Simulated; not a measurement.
# V2Cl6, PBE: a self-consistent calculation at fixed positions

Program: an electronic-structure code (development build), plane waves with its own PAW datasets. The cell matches entry 1536707 of the Crystallography Open Database, at 1.044 times its volume per atom.

## Input

Lengths are in Å, energies in eV and positions fractional. Keys for the starting density, mixing and convergence are left out.

```yaml
crystal:
  lattice:
    - [3.049921, 5.282613, 0.0]
    - [-3.049921, 5.282613, 0.0]
    - [-3.049921, 1.760868, 5.864452]
  atoms:
    - { symbol: V, position: [0.3333, 0.3334, 0.9999] }
    - { symbol: V, position: [0.6667, 0.6666, 0.0001] }
    - { symbol: Cl, position: [0.078, 0.1773, 0.234] }
    - { symbol: Cl, position: [0.7447, 0.844, 0.234] }
    - { symbol: Cl, position: [0.4113, 0.5107, 0.234] }
    - { symbol: Cl, position: [0.922, 0.8227, 0.766] }
    - { symbol: Cl, position: [0.2553, 0.156, 0.766] }
    - { symbol: Cl, position: [0.5887, 0.4893, 0.766] }
kpoints:
  mp_grid: { grid: [4, 4, 3], shift: [0.0, 0.5, 0.5] }
magnetization:
  spin_polarized: false
scf:
  occupations: { method: fermi_dirac }
  lower_state_search: "off"
hamiltonian:
  pseudopotentials: { kind: paw }
  xc: pbe
basis:
  ecutwfc: 420
```

## Result

- Free energy: -12310.2419 eV per cell, -1538.7802 eV per atom (its zero depends on the PAW datasets)
- Energy extrapolated to zero smearing: -12310.0161 eV per cell
- Valence electrons: 68
- k-points at the start of the run: 24
- Spin: not polarised

Electrons near each atom are the smooth valence density's integral over a sphere (radii in Å: V 1.40, Cl 1.28). The spheres may overlap, only waves up to 11 Å⁻¹ are summed, and the values aren't ionic charges.

| Atom | Electrons |
|---|---|
| V 1 | 11.93 |
| V 2 | 11.93 |
| Cl 3 | 6.19 |
| Cl 4 | 6.19 |
| Cl 5 | 6.19 |
| Cl 6 | 6.19 |
| Cl 7 | 6.19 |
| Cl 8 | 6.19 |

Long-wave Fourier components of the smooth valence density, as its integral over the cell times exp(-iG·r), in electrons:

| h k l | d, Å | Re | Im |
|---|---|---|---|
| 0 0 1 | 5.864 | 25.8 | 0.00 |
| 1 0 0 | 5.059 | -10.6 | 0.00 |
| 1 1 0 | 5.059 | -10.6 | 0.00 |
| 0 1 1 | 5.059 | -10.6 | 0.00 |
| 0 1 0 | 4.529 | -10.2 | 0.00 |
| 1 1 1 | 4.529 | -10.2 | 0.00 |
| 1 0 -1 | 4.529 | -10.2 | 0.00 |
| 0 1 2 | 3.380 | -8.78 | 0.00 |
| 1 0 1 | 3.380 | -8.78 | 0.00 |
| 1 1 -1 | 3.380 | -8.78 | 0.00 |
| 1 2 1 | 3.050 | 5.98 | 0.00 |
| 2 1 0 | 3.050 | 5.98 | 0.00 |
| 1 -1 -1 | 3.050 | 5.98 | 0.00 |
| 0 0 2 | 2.932 | -3.50 | 0.00 |

This state isn't known to be the ground state.
